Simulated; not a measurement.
# Cu2Al2O8Co2H2, a composed functional: a self-consistent calculation at fixed positions

Program: an electronic-structure code (development build), plane waves with its own PAW datasets. The cell is a stack of two films. It was generated, and needn't be a real material.

## Input

Lengths are in Å, energies in eV and positions fractional. Keys for the starting density, mixing and convergence are left out.

```yaml
crystal:
  lattice:
    - [2.812324, 0.001319, -0.000711]
    - [1.407303, 2.435699, -0.000611]
    - [-0.005199, -0.00215, 20.558318]
  atoms:
    - { symbol: Cu, position: [0.261893, 0.926081, 0.160493] }
    - { symbol: Cu, position: [0.597199, 0.24905, 0.429193] }
    - { symbol: Al, position: [0.934754, 0.580486, 0.022897] }
    - { symbol: Al, position: [0.927202, 0.588123, 0.293328] }
    - { symbol: O, position: [0.266439, 0.914782, 0.070764] }
    - { symbol: O, position: [0.614844, 0.248085, 0.340949] }
    - { symbol: O, position: [0.266358, 0.924842, 0.249295] }
    - { symbol: O, position: [0.597793, 0.260549, 0.521426] }
    - { symbol: Co, position: [0.425476, 0.857243, 0.697074] }
    - { symbol: Co, position: [0.782912, 0.183797, 0.90671] }
    - { symbol: O, position: [0.105143, 0.516585, 0.743735] }
    - { symbol: O, position: [0.450797, 0.856853, 0.953436] }
    - { symbol: O, position: [0.767119, 0.197289, 0.652703] }
    - { symbol: O, position: [0.097866, 0.52167, 0.862792] }
    - { symbol: H, position: [0.777879, 0.187345, 0.593046] }
    - { symbol: H, position: [0.114019, 0.514137, 0.803917] }
kpoints:
  mp_grid: { grid: [7, 7, 1], shift: [0.5, 0.5, 0.0] }
magnetization:
  spin_polarized: false
scf:
  occupations: { method: gaussian, width: 0.1009 }
  lower_state_search: "off"
hamiltonian:
  pseudopotentials: { kind: paw }
  xc: { exchange: { pbe: 0.88, rpw86: 0.12 }, correlation: pbe }
basis:
  ecutwfc: 420
```

## Result

- Free energy: -29168.1165 eV per cell, -1823.0073 eV per atom (its zero depends on the PAW datasets)
- Energy extrapolated to zero smearing: -29168.1016 eV per cell
- Valence electrons: 128
- k-points at the start of the run: 25
- Spin: not polarised

Electrons near each atom are the smooth valence density's integral over a sphere (radii in Å: Cu 1.40, Al 1.40, O 0.95, Co 1.39, H 0.66). The spheres may overlap, only waves up to 11 Å⁻¹ are summed, and the values aren't ionic charges.

| Atom | Electrons |
|---|---|
| Cu 1 | 19.09 |
| Cu 2 | 18.91 |
| Al 3 | 3.54 |
| Al 4 | 4.36 |
| O 5 | 5.86 |
| O 6 | 5.90 |
| O 7 | 5.93 |
| O 8 | 5.35 |
| Co 9 | 18.35 |
| Co 10 | 18.51 |
| O 11 | 5.81 |
| O 12 | 5.89 |
| O 13 | 5.81 |
| O 14 | 5.86 |
| H 15 | 0.61 |
| H 16 | 0.79 |

Long-wave Fourier components of the smooth valence density, as its integral over the cell times exp(-iG·r), in electrons:

| h k l | d, Å | Re | Im |
|---|---|---|---|
| 0 0 1 | 20.558 | 5.32 | 3.80 |
| 0 0 2 | 10.279 | -5.77 | 5.28 |
| 0 0 3 | 6.853 | -2.18 | -6.69 |
| 0 0 4 | 5.140 | -15.8 | 47.3 |
| 0 0 5 | 4.112 | -23.2 | 2.55 |
| 0 0 6 | 3.426 | -5.76 | -11.0 |
| 0 0 7 | 2.937 | 16.2 | -7.39 |
| 0 0 8 | 2.570 | -19.5 | -20.3 |
| 1 1 0 | 2.436 | 25.5 | -8.34 |
| 0 1 0 | 2.435 | 25.3 | -12.4 |
| 1 0 0 | 2.434 | -22.5 | -4.26 |
| 1 1 -1 | 2.420 | 2.21 | -10.9 |
| 1 1 1 | 2.419 | -6.04 | -29.8 |
| 0 1 -1 | 2.418 | 11.6 | 27.2 |

This state isn't known to be the ground state.
